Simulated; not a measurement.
# Fe2Ge4O8Pd, PBE +U: a self-consistent calculation at fixed positions

Program: an electronic-structure code (development build), plane waves with its own PAW datasets. The cell is a crystal's, with a point defect. It was generated, and needn't be a real material.

## Input

Lengths are in Å, energies in eV and positions fractional. Keys for the starting density, mixing and convergence are left out.

```yaml
crystal:
  lattice:
    - [0.117754, 4.501127, 4.67806]
    - [4.495626, 0.08127, 4.714543]
    - [4.470964, 4.512948, 0.105932]
  atoms:
    - { symbol: Fe, position: [0.994511, 0.001048, 0.007641], spin: 4.0 }
    - { symbol: Fe, position: [0.24182, 0.252158, 0.252603], spin: -4.0 }
    - { symbol: Ge, position: [0.626286, 0.622585, 0.638691], spin: 0.0 }
    - { symbol: Ge, position: [0.108396, 0.629322, 0.621448], spin: 0.0 }
    - { symbol: Ge, position: [0.615722, 0.627305, 0.115813], spin: 0.0 }
    - { symbol: Ge, position: [0.621048, 0.126893, 0.621964], spin: 0.0 }
    - { symbol: O, position: [0.381992, 0.392352, 0.369575], spin: 0.0 }
    - { symbol: O, position: [0.399307, 0.87552, 0.859817], spin: 0.0 }
    - { symbol: O, position: [0.388499, 0.379983, 0.833545], spin: 0.0 }
    - { symbol: O, position: [0.870333, 0.402466, 0.855342], spin: 0.0 }
    - { symbol: O, position: [0.84401, 0.382847, 0.374808], spin: 0.0 }
    - { symbol: O, position: [0.876852, 0.843477, 0.873757], spin: 0.0 }
    - { symbol: O, position: [0.389028, 0.855932, 0.373092], spin: 0.0 }
    - { symbol: O, position: [0.868476, 0.873002, 0.400767], spin: 0.0 }
    - { symbol: Pd, position: [0.95923, 0.228253, 0.623754], spin: 1.0 }
kpoints:
  mp_grid: { grid: [4, 4, 4], shift: [0.0, 0.5, 0.5] }
magnetization:
  spin_polarized: true
scf:
  occupations: { method: fermi_dirac }
  lower_state_search: "off"
hamiltonian:
  pseudopotentials: { kind: paw }
  xc: pbe
  hubbard:
    projectors: all-electron-ortho-atomic
    sites: [{ species: Fe, l: d, u_eff: 3.05 }]
basis:
  ecutwfc: 420
```

## Result

- Free energy: -37636.8613 eV per cell, -2509.1241 eV per atom (its zero depends on the PAW datasets)
- Energy extrapolated to zero smearing: -37636.7462 eV per cell
- Valence electrons: 154
- k-points at the start of the run: 32
- Spin: collinear
- Total spin moment of the cell: about 0.1 μB

Electrons near each atom are the smooth valence density's integral over a sphere (radii in Å: Fe 1.40, Ge 1.40, O 0.95, Pd 1.40). The spheres may overlap, only waves up to 11 Å⁻¹ are summed, and the values aren't ionic charges. The spin moments are the program's own, from other spheres that don't overlap.

| Atom | Electrons | Spin moment, μB |
|---|---|---|
| Fe 1 | 15.68 | 3.10 |
| Fe 2 | 15.82 | -3.16 |
| Ge 3 | 13.13 | 0.01 |
| Ge 4 | 12.97 | 0.01 |
| Ge 5 | 12.92 | 0.01 |
| Ge 6 | 13.01 | -0.01 |
| O 7 | 5.59 | -0.02 |
| O 8 | 5.63 | 0.04 |
| O 9 | 5.60 | -0.04 |
| O 10 | 5.74 | 0.05 |
| O 11 | 5.92 | -0.02 |
| O 12 | 5.60 | 0.05 |
| O 13 | 5.56 | -0.03 |
| O 14 | 5.64 | 0.04 |
| Pd 15 | 18.89 | 0.00 |

Long-wave Fourier components of the smooth valence density, as its integral over the cell times exp(-iG·r), in electrons:

| h k l | d, Å | Re | Im |
|---|---|---|---|
| 1 1 1 | 5.323 | 2.08 | 5.29 |
| 0 1 0 | 5.196 | -3.53 | -9.60 |
| 0 0 1 | 5.162 | -15.7 | 16.0 |
| 1 0 0 | 5.140 | 10.4 | 9.91 |
| 1 1 0 | 4.641 | 4.68 | -13.9 |
| 1 0 1 | 4.465 | -15.2 | 6.65 |
| 0 1 1 | 4.422 | 7.19 | 11.4 |
| 1 2 1 | 3.253 | 36.1 | -1.61 |
| 2 1 1 | 3.242 | 25.8 | 13.4 |
| 0 1 -1 | 3.194 | 14.0 | 10.4 |
| 1 1 2 | 3.175 | 12.7 | -3.37 |
| 1 0 -1 | 3.153 | 17.5 | -9.06 |
| 1 -1 0 | 3.110 | 22.0 | 10.8 |
| 2 2 1 | 2.818 | 35.8 | -23.8 |

This state isn't known to be the ground state.
